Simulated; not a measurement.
# Be2Lu2Cl2O4H4, a composed functional: a self-consistent calculation at fixed positions

Program: an electronic-structure code (development build), plane waves with its own PAW datasets. The cell is a stack of two films. It was generated, and needn't be a real material.

## Input

Lengths are in Å, energies in eV and positions fractional. Keys for the starting density, mixing and convergence are left out.

```yaml
crystal:
  lattice:
    - [2.937052, 0.009807, -0.020239]
    - [-0.553258, 7.747879, 0.035202]
    - [-0.053202, 0.031306, 7.757003]
  atoms:
    - { symbol: Be, position: [0.680217, 0.74393, 0.038433] }
    - { symbol: Be, position: [0.064556, 0.498064, 0.050954] }
    - { symbol: Lu, position: [0.15543, 0.231388, 0.248075] }
    - { symbol: Lu, position: [0.67974, 0.305399, 0.780744] }
    - { symbol: Cl, position: [0.653367, 0.827075, 0.768311] }
    - { symbol: Cl, position: [0.147105, 0.691869, 0.26323] }
    - { symbol: O, position: [0.645694, 0.030776, 0.263431] }
    - { symbol: O, position: [0.174795, 0.49076, 0.748251] }
    - { symbol: H, position: [0.640867, 0.970634, 0.402868] }
    - { symbol: H, position: [0.173855, 0.56685, 0.621493] }
    - { symbol: O, position: [0.64845, 0.365541, 0.419962] }
    - { symbol: O, position: [0.156032, 0.157369, 0.606999] }
    - { symbol: H, position: [0.680599, 0.502108, 0.38915] }
    - { symbol: H, position: [0.15619, 0.032746, 0.638238] }
kpoints:
  mp_grid: { grid: [6, 3, 3], shift: [0.0, 0.0, 0.5] }
magnetization:
  spin_polarized: false
scf:
  occupations: { method: gaussian, width: 0.074 }
  lower_state_search: "off"
hamiltonian:
  pseudopotentials: { kind: paw }
  xc: { exchange: r2scan, correlation: pbe }
basis:
  ecutwfc: 500
```

## Result

- Free energy: -34180.5032 eV per cell, -2441.4645 eV per atom (its zero depends on the PAW datasets)
- Energy extrapolated to zero smearing: -34180.5032 eV per cell
- Valence electrons: 96
- k-points at the start of the run: 28
- Spin: not polarised

Electrons near each atom are the smooth valence density's integral over a sphere (radii in Å: Be 1.31, Lu 1.40, Cl 1.28, O 0.95, H 0.66). The spheres may overlap, only waves up to 11 Å⁻¹ are summed, and the values aren't ionic charges.

| Atom | Electrons |
|---|---|
| Be 1 | 1.59 |
| Be 2 | 1.74 |
| Lu 3 | 23.16 |
| Lu 4 | 23.20 |
| Cl 5 | 6.27 |
| Cl 6 | 6.33 |
| O 7 | 5.79 |
| O 8 | 5.86 |
| H 9 | 0.64 |
| H 10 | 0.69 |
| O 11 | 5.82 |
| O 12 | 5.87 |
| H 13 | 0.82 |
| H 14 | 0.99 |

Long-wave Fourier components of the smooth valence density, as its integral over the cell times exp(-iG·r), in electrons:

| h k l | d, Å | Re | Im |
|---|---|---|---|
| 0 0 1 | 7.756 | -4.68 | -0.15 |
| 0 1 0 | 7.750 | -7.03 | -42.2 |
| 0 1 1 | 5.505 | -2.99 | -7.45 |
| 0 1 -1 | 5.460 | -1.09 | 16.2 |
| 0 0 2 | 3.878 | -51.2 | 7.81 |
| 0 2 0 | 3.875 | -30.5 | 7.25 |
| 0 1 2 | 3.479 | 5.25 | 19.5 |
| 0 2 1 | 3.478 | -21.6 | 6.63 |
| 0 1 -2 | 3.457 | -2.68 | 32.0 |
| 0 2 -1 | 3.455 | 16.0 | -1.55 |
| 1 0 0 | 2.930 | 1.77 | 1.07 |
| 1 -1 0 | 2.804 | 0.07 | 0.56 |
| 1 0 -1 | 2.753 | 20.1 | 14.7 |
| 0 2 2 | 2.752 | 10.6 | -7.17 |

This state isn't known to be the ground state.
